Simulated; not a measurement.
# NaCoZr2F11, r2SCAN: a self-consistent calculation at fixed positions

Program: an electronic-structure code (development build), plane waves with its own PAW datasets. The cell is a known structure type with other elements put in, then strained and with its atoms displaced. It was generated, and needn't be a real material.

## Input

Lengths are in Å, energies in eV and positions fractional. Keys for the starting density, mixing and convergence are left out.

```yaml
crystal:
  lattice:
    - [4.448078, 3.309025, -0.030835]
    - [4.488209, -3.363054, 0.029922]
    - [3.377738, 0.042349, -6.809062]
  atoms:
    - { symbol: Na, position: [0.002422, 0.001487, 0.006341] }
    - { symbol: Co, position: [0.978997, 0.998928, 0.494787] }
    - { symbol: Zr, position: [0.51457, 0.500745, 0.763224] }
    - { symbol: Zr, position: [0.515551, 0.494232, 0.236374] }
    - { symbol: F, position: [0.494215, 0.487563, 0.49362] }
    - { symbol: F, position: [0.337904, 0.663611, 0.994288] }
    - { symbol: F, position: [0.676217, 0.31666, 0.009332] }
    - { symbol: F, position: [0.258748, 0.218801, 0.351115] }
    - { symbol: F, position: [0.750061, 0.747699, 0.645086] }
    - { symbol: F, position: [0.281464, 0.247937, 0.894863] }
    - { symbol: F, position: [0.75229, 0.728327, 0.11165] }
    - { symbol: F, position: [0.209495, 0.816723, 0.68061] }
    - { symbol: F, position: [0.19449, 0.796894, 0.302268] }
    - { symbol: F, position: [0.771224, 0.211756, 0.314209] }
    - { symbol: F, position: [0.822301, 0.223184, 0.69315] }
kpoints:
  mp_grid: { grid: [4, 4, 3], shift: [0.0, 0.0, 0.5] }
magnetization:
  spin_polarized: false
scf:
  occupations: { method: fermi_dirac, width: 0.1243 }
  lower_state_search: "off"
hamiltonian:
  pseudopotentials: { kind: paw }
  xc: r2scan
basis:
  ecutwfc: 500
```

## Result

- Free energy: -23936.1410 eV per cell, -1595.7427 eV per atom (its zero depends on the PAW datasets)
- Energy extrapolated to zero smearing: -23936.0080 eV per cell
- Valence electrons: 127
- k-points at the start of the run: 26
- Spin: not polarised

Electrons near each atom are the smooth valence density's integral over a sphere (radii in Å: Na 1.40, Co 1.39, Zr 1.40, F 0.96). The spheres may overlap, only waves up to 11 Å⁻¹ are summed, and the values aren't ionic charges.

| Atom | Electrons |
|---|---|
| Na 1 | 8.53 |
| Co 2 | 16.67 |
| Zr 3 | 10.46 |
| Zr 4 | 10.78 |
| F 5 | 6.86 |
| F 6 | 6.81 |
| F 7 | 6.82 |
| F 8 | 6.75 |
| F 9 | 6.81 |
| F 10 | 6.78 |
| F 11 | 6.81 |
| F 12 | 6.74 |
| F 13 | 6.76 |
| F 14 | 6.85 |
| F 15 | 6.78 |

Long-wave Fourier components of the smooth valence density, as its integral over the cell times exp(-iG·r), in electrons:

| h k l | d, Å | Re | Im |
|---|---|---|---|
| 0 0 1 | 6.808 | -6.68 | -1.74 |
| 0 1 0 | 5.173 | 0.38 | -1.67 |
| 1 0 0 | 5.077 | -1.47 | 3.35 |
| 1 0 1 | 4.809 | -12.7 | -1.24 |
| 0 1 1 | 4.798 | -14.2 | -1.00 |
| 1 1 1 | 4.412 | -8.28 | -2.43 |
| 1 1 0 | 4.002 | 54.2 | -0.85 |
| 0 1 -1 | 3.665 | -8.70 | 0.43 |
| 1 0 -1 | 3.592 | -9.24 | -1.62 |
| 1 1 2 | 3.461 | 4.96 | 5.56 |
| 0 0 2 | 3.404 | 7.01 | -0.19 |
| 1 -1 0 | 3.335 | 35.5 | -4.68 |
| 1 0 2 | 3.318 | 37.3 | -2.27 |
| 0 1 2 | 3.285 | 38.5 | 1.12 |

This state isn't known to be the ground state.
